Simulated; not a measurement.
# Ce2Ni2O4, PBEsol: a self-consistent calculation at fixed positions

Program: an electronic-structure code (development build), plane waves with its own PAW datasets. The cell is a known structure type with other elements put in, at an estimated volume. It was generated, and needn't be a real material.

## Input

Lengths are in Å, energies in eV and positions fractional. Keys for the starting density, mixing and convergence are left out.

```yaml
crystal:
  lattice:
    - [3.55635367, 0.0, 0.0]
    - [1.77817684, -8.12469306, 0.0]
    - [0.0, 0.0, -3.88805399]
  atoms:
    - { symbol: Ce, position: [0.331, 0.338, 0.75] }
    - { symbol: Ce, position: [0.669, 0.662, 0.25] }
    - { symbol: Ni, position: [0.061, 0.878, 0.75] }
    - { symbol: Ni, position: [0.939, 0.122, 0.25] }
    - { symbol: O, position: [0.945, 0.11, 0.75] }
    - { symbol: O, position: [0.055, 0.89, 0.25] }
    - { symbol: O, position: [0.181, 0.638, 0.75] }
    - { symbol: O, position: [0.819, 0.362, 0.25] }
kpoints:
  mp_grid: { grid: [5, 3, 5], shift: [0.5, 0.0, 0.0] }
magnetization:
  spin_polarized: false
scf:
  occupations: { method: methfessel_paxton, width: 0.2994 }
  lower_state_search: "off"
hamiltonian:
  pseudopotentials: { kind: paw }
  xc: pbesol
basis:
  ecutwfc: 420
```

## Result

- Free energy: -26828.0400 eV per cell, -3353.5050 eV per atom (its zero depends on the PAW datasets)
- Energy extrapolated to zero smearing: -26828.0626 eV per cell
- Valence electrons: 84
- k-points at the start of the run: 24
- Spin: not polarised

Electrons near each atom are the smooth valence density's integral over a sphere (radii in Å: Ce 1.40, Ni 1.38, O 0.95). The spheres may overlap, only waves up to 11 Å⁻¹ are summed, and the values aren't ionic charges.

| Atom | Electrons |
|---|---|
| Ce 1 | 9.34 |
| Ce 2 | 9.34 |
| Ni 3 | 18.22 |
| Ni 4 | 18.22 |
| O 5 | 5.66 |
| O 6 | 5.66 |
| O 7 | 5.61 |
| O 8 | 5.61 |

Long-wave Fourier components of the smooth valence density, as its integral over the cell times exp(-iG·r), in electrons:

| h k l | d, Å | Re | Im |
|---|---|---|---|
| 0 1 0 | 8.125 | 15.4 | 0.00 |
| 0 2 0 | 4.062 | -4.70 | 0.00 |
| 0 1 1 | 3.507 | -11.5 | 0.00 |
| 0 1 -1 | 3.507 | 11.5 | 0.00 |
| 1 0 0 | 3.474 | 34.2 | 0.00 |
| 1 1 0 | 3.474 | 34.2 | 0.00 |
| 1 2 0 | 2.973 | 15.9 | 0.00 |
| 1 -1 0 | 2.973 | 15.9 | 0.00 |
| 0 2 1 | 2.809 | -16.9 | 0.00 |
| 0 2 -1 | 2.809 | 16.9 | 0.00 |
| 0 3 0 | 2.708 | -6.64 | 0.00 |
| 1 0 1 | 2.591 | 20.0 | 0.00 |
| 1 0 -1 | 2.591 | -20.0 | 0.00 |
| 1 1 1 | 2.591 | -20.0 | 0.00 |

This state isn't known to be the ground state.
